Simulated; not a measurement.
# Cu8Sb4, PBE: a self-consistent calculation at fixed positions

Program: an electronic-structure code (development build), plane waves with its own PAW datasets. The cell is strained, with displaced atoms. It was generated, and needn't be a real material.

## Input

Lengths are in Å, energies in eV and positions fractional. Keys for the starting density, mixing and convergence are left out.

```yaml
crystal:
  lattice:
    - [3.990258, 0.044356, -5.967887]
    - [0.096043, 3.970718, 0.033875]
    - [4.033506, 0.14773, 5.996231]
  atoms:
    - { symbol: Cu, position: [0.997549, 0.022457, 0.976408] }
    - { symbol: Cu, position: [0.500586, 0.992494, 0.511266] }
    - { symbol: Cu, position: [0.25577, 0.485821, 0.257787] }
    - { symbol: Cu, position: [0.781302, 0.447239, 0.760085] }
    - { symbol: Cu, position: [0.35692, 0.504389, 0.6141] }
    - { symbol: Cu, position: [0.876344, 0.532839, 0.13076] }
    - { symbol: Cu, position: [0.386245, 0.00739, 0.10356] }
    - { symbol: Cu, position: [0.901633, 0.039795, 0.640215] }
    - { symbol: Sb, position: [0.15501, 0.495537, 0.833259] }
    - { symbol: Sb, position: [0.656209, 0.49964, 0.360261] }
    - { symbol: Sb, position: [0.092146, 0.941908, 0.376712] }
    - { symbol: Sb, position: [0.562622, 0.033424, 0.890952] }
kpoints:
  mp_grid: { grid: [3, 5, 3], shift: [0.5, 0.0, 0.5] }
magnetization:
  spin_polarized: false
scf:
  occupations: { method: fermi_dirac }
  lower_state_search: "off"
hamiltonian:
  pseudopotentials: { kind: paw }
  xc: pbe
basis:
  ecutwfc: 420
```

## Result

- Free energy: -78937.3405 eV per cell, -6578.1117 eV per atom (its zero depends on the PAW datasets)
- Energy extrapolated to zero smearing: -78937.2647 eV per cell
- Valence electrons: 212
- k-points at the start of the run: 23
- Spin: not polarised

Electrons near each atom are the smooth valence density's integral over a sphere (radii in Å: Cu 1.40, Sb 1.40). The spheres may overlap, only waves up to 11 Å⁻¹ are summed, and the values aren't ionic charges.

| Atom | Electrons |
|---|---|
| Cu 1 | 18.86 |
| Cu 2 | 18.72 |
| Cu 3 | 18.79 |
| Cu 4 | 18.89 |
| Cu 5 | 18.81 |
| Cu 6 | 18.67 |
| Cu 7 | 18.77 |
| Cu 8 | 18.88 |
| Sb 9 | 13.28 |
| Sb 10 | 13.17 |
| Sb 11 | 13.27 |
| Sb 12 | 13.22 |

Long-wave Fourier components of the smooth valence density, as its integral over the cell times exp(-iG·r), in electrons:

| h k l | d, Å | Re | Im |
|---|---|---|---|
| 0 0 1 | 6.680 | 0.60 | 5.90 |
| 1 0 0 | 6.639 | 4.47 | -4.90 |
| 1 0 -1 | 5.981 | 45.9 | -2.88 |
| 1 0 1 | 4.008 | 1.23 | 6.85 |
| 0 1 0 | 3.967 | -0.34 | -7.94 |
| 1 0 -2 | 3.580 | -12.3 | -6.27 |
| 2 0 -1 | 3.561 | 10.8 | -0.77 |
| 0 1 1 | 3.487 | 18.5 | 2.33 |
| 1 1 0 | 3.452 | 1.65 | 0.29 |
| 1 -1 0 | 3.361 | -10.1 | -0.19 |
| 0 0 2 | 3.340 | -2.95 | -17.3 |
| 0 1 -1 | 3.339 | -6.45 | -9.49 |
| 1 -1 -1 | 3.332 | 9.02 | -17.0 |
| 2 0 0 | 3.320 | 8.61 | 33.4 |

This state isn't known to be the ground state.
